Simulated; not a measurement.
# Sr3As3Na3, PBE: a self-consistent calculation at fixed positions

Program: an electronic-structure code (development build), plane waves with its own PAW datasets. The cell is a slab in vacuum. It was generated, and needn't be a real material.

## Input

Lengths are in Å, energies in eV and positions fractional. Keys for the starting density, mixing and convergence are left out.

```yaml
crystal:
  lattice:
    - [8.935202, 0.0, 0.0]
    - [1.131749, 8.844666, 0.0]
    - [0.0, 0.0, 10.884822]
  atoms:
    - { symbol: Sr, position: [0.496194, 0.530273, 0.160561] }
    - { symbol: Sr, position: [0.258107, 0.218746, 0.186617] }
    - { symbol: Sr, position: [0.806633, 0.800192, 0.154064] }
    - { symbol: As, position: [0.941254, 0.086077, 0.057118] }
    - { symbol: As, position: [0.147128, 0.569824, 0.22413] }
    - { symbol: As, position: [0.487301, 0.911013, 0.206692] }
    - { symbol: Na, position: [0.208883, 0.80803, 0.062149] }
    - { symbol: Na, position: [0.606697, 0.1699, 0.124883] }
    - { symbol: Na, position: [0.873013, 0.398126, 0.149725] }
kpoints:
  mp_grid: { grid: [2, 2, 1], shift: [0.0, 0.5, 0.0] }
magnetization:
  spin_polarized: false
scf:
  occupations: { method: fermi_dirac }
  lower_state_search: "off"
hamiltonian:
  pseudopotentials: { kind: paw }
  xc: pbe
basis:
  ecutwfc: 420
```

## Result

- Free energy: -29660.2489 eV per cell, -3295.5832 eV per atom (its zero depends on the PAW datasets)
- Energy extrapolated to zero smearing: -29660.1069 eV per cell
- Valence electrons: 102
- k-points at the start of the run: 2
- Spin: not polarised

Electrons near each atom are the smooth valence density's integral over a sphere (radii in Å: Sr 1.40, As 1.40, Na 1.40). The spheres may overlap, only waves up to 11 Å⁻¹ are summed, and the values aren't ionic charges.

| Atom | Electrons |
|---|---|
| Sr 1 | 7.99 |
| Sr 2 | 7.98 |
| Sr 3 | 8.01 |
| As 4 | 13.81 |
| As 5 | 13.85 |
| As 6 | 13.91 |
| Na 7 | 8.24 |
| Na 8 | 8.35 |
| Na 9 | 8.28 |

Long-wave Fourier components of the smooth valence density, as its integral over the cell times exp(-iG·r), in electrons:

| h k l | d, Å | Re | Im |
|---|---|---|---|
| 0 0 1 | 10.885 | 52.8 | -73.8 |
| 1 0 0 | 8.863 | 3.19 | -5.12 |
| 0 1 0 | 8.845 | 7.88 | 3.19 |
| 1 0 1 | 6.873 | 1.34 | 8.10 |
| 1 0 -1 | 6.873 | 14.2 | -1.17 |
| 0 1 1 | 6.864 | 16.6 | -1.24 |
| 0 1 -1 | 6.864 | 7.06 | -4.20 |
| 1 1 0 | 6.700 | 1.70 | 4.60 |
| 1 -1 0 | 5.897 | -15.5 | 14.1 |
| 1 1 1 | 5.706 | 19.5 | 10.3 |
| 1 1 -1 | 5.706 | 9.21 | -11.3 |
| 0 0 2 | 5.442 | -21.8 | -60.1 |
| 1 -1 1 | 5.185 | 7.68 | 20.9 |
| 1 -1 -1 | 5.185 | -12.7 | -10.2 |

This state isn't known to be the ground state.
